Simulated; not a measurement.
# HO2Na, a composed functional: a self-consistent calculation at fixed positions

Program: an electronic-structure code (development build), plane waves with its own PAW datasets. The cell is a known structure type with other elements put in, then strained and with its atoms displaced. It was generated, and needn't be a real material.

## Input

Lengths are in Å, energies in eV and positions fractional. Keys for the starting density, mixing and convergence are left out.

```yaml
crystal:
  lattice:
    - [1.606876, 2.802285, -0.04207]
    - [-1.670226, 2.83886, 0.076117]
    - [-0.13481, -1.854444, 4.397278]
  atoms:
    - { symbol: H, position: [0.51533, 0.504008, 0.499521] }
    - { symbol: O, position: [0.420859, 0.419409, 0.255397] }
    - { symbol: O, position: [0.58305, 0.579934, 0.749462] }
    - { symbol: Na, position: [0.019506, 0.985701, 0.010583] }
kpoints:
  mp_grid: { grid: [7, 6, 4], shift: [0.0, 0.5, 0.0] }
magnetization:
  spin_polarized: false
scf:
  occupations: { method: fermi_dirac, width: 0.0109 }
  lower_state_search: "off"
hamiltonian:
  pseudopotentials: { kind: paw }
  xc: { exchange: r2scan, correlation: pbe }
basis:
  ecutwfc: 500
```

## Result

- Free energy: -2636.8488 eV per cell, -659.2122 eV per atom (its zero depends on the PAW datasets)
- Energy extrapolated to zero smearing: -2636.8474 eV per cell
- Valence electrons: 22
- k-points at the start of the run: 84
- Spin: not polarised

Electrons near each atom are the smooth valence density's integral over a sphere (radii in Å: H 0.66, O 0.95, Na 1.40). The spheres may overlap, only waves up to 11 Å⁻¹ are summed, and the values aren't ionic charges.

| Atom | Electrons |
|---|---|
| H 1 | 1.09 |
| O 2 | 5.57 |
| O 3 | 5.53 |
| Na 4 | 8.81 |

Long-wave Fourier components of the smooth valence density, as its integral over the cell times exp(-iG·r), in electrons:

| h k l | d, Å | Re | Im |
|---|---|---|---|
| 0 0 1 | 4.400 | 6.70 | -0.51 |
| 0 1 0 | 2.831 | -1.34 | 0.57 |
| 1 1 -1 | 2.752 | -1.11 | 0.25 |
| 1 0 0 | 2.711 | -1.23 | -0.66 |
| 1 0 -1 | 2.633 | 10.8 | -0.41 |
| 1 1 0 | 2.603 | 10.9 | -0.31 |
| 0 1 -1 | 2.559 | 10.5 | 1.00 |
| 0 1 1 | 2.236 | 2.99 | 0.17 |
| 0 0 2 | 2.200 | -0.87 | -0.55 |
| 1 1 -2 | 2.132 | 2.74 | 0.40 |
| 1 0 1 | 2.080 | 2.81 | -1.01 |
| 1 0 -2 | 1.977 | 10.0 | 0.21 |
| 1 1 1 | 1.938 | 9.70 | -0.58 |
| 0 1 -2 | 1.877 | 9.33 | 1.29 |

This state isn't known to be the ground state.
